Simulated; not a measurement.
# O2SeEu2, LDA: a self-consistent calculation at fixed positions

Program: an electronic-structure code (development build), plane waves with its own PAW datasets. The cell is a known structure type with other elements put in, at an estimated volume. It was generated, and needn't be a real material.

## Input

Lengths are in Å, energies in eV and positions fractional. Keys for the starting density, mixing and convergence are left out.

```yaml
crystal:
  lattice:
    - [4.031902, 0.0, 0.0]
    - [-2.015951, 3.491734, 0.0]
    - [0.0, 0.0, 7.071165]
  atoms:
    - { symbol: O, position: [0.3333, 0.6667, 0.62], spin: 0.0 }
    - { symbol: O, position: [0.6667, 0.3333, 0.38], spin: 0.0 }
    - { symbol: Se, position: [0.0, 0.0, 0.0], spin: 0.0 }
    - { symbol: Eu, position: [0.3333, 0.6667, 0.29], spin: 7.0 }
    - { symbol: Eu, position: [0.6667, 0.3333, 0.71], spin: 7.0 }
kpoints:
  mp_grid: { grid: [5, 5, 3], shift: [0.0, 0.0, 0.0] }
magnetization:
  spin_polarized: true
  magnetic_field: -26.06
scf:
  occupations: { method: gaussian, width: 0.1073 }
hamiltonian:
  pseudopotentials: { kind: paw }
  xc: lda
basis:
  ecutwfc: 420
```

## Result

- Free energy: -23633.0911 eV per cell, -4726.6182 eV per atom (its zero depends on the PAW datasets)
- Energy extrapolated to zero smearing: -23633.0585 eV per cell
- Valence electrons: 62
- k-points at the start of the run: 24
- Spin: collinear
- Total spin moment of the cell: about -12.0 μB

Electrons near each atom are the smooth valence density's integral over a sphere (radii in Å: O 0.95, Se 1.40, Eu 1.40). The spheres may overlap, only waves up to 11 Å⁻¹ are summed, and the values aren't ionic charges. The spin moments are the program's own, from other spheres that don't overlap.

| Atom | Electrons | Spin moment, μB |
|---|---|---|
| O 1 | 5.59 | 0.17 |
| O 2 | 5.59 | 0.17 |
| Se 3 | 15.01 | 0.30 |
| Eu 4 | 14.74 | -6.10 |
| Eu 5 | 14.74 | -6.10 |

Long-wave Fourier components of the smooth valence density, as its integral over the cell times exp(-iG·r), in electrons:

| h k l | d, Å | Re | Im |
|---|---|---|---|
| 0 0 1 | 7.071 | -0.98 | 0.00 |
| 0 0 2 | 3.536 | -6.55 | 0.00 |
| 0 1 0 | 3.492 | -3.91 | 0.00 |
| 1 0 0 | 3.492 | -3.91 | 0.00 |
| 1 -1 0 | 3.492 | -3.93 | 0.00 |
| 0 1 1 | 3.131 | 28.3 | 0.00 |
| 0 1 -1 | 3.131 | 5.91 | 0.00 |
| 1 0 1 | 3.131 | 5.91 | 0.00 |
| 1 0 -1 | 3.131 | 28.3 | 0.00 |
| 1 -1 1 | 3.131 | 28.3 | 0.00 |
| 1 -1 -1 | 3.131 | 5.92 | 0.00 |
| 0 1 2 | 2.484 | 16.3 | 0.00 |
| 0 1 -2 | 2.484 | 16.1 | 0.00 |
| 1 0 2 | 2.484 | 16.1 | 0.00 |

This state isn't known to be the ground state.
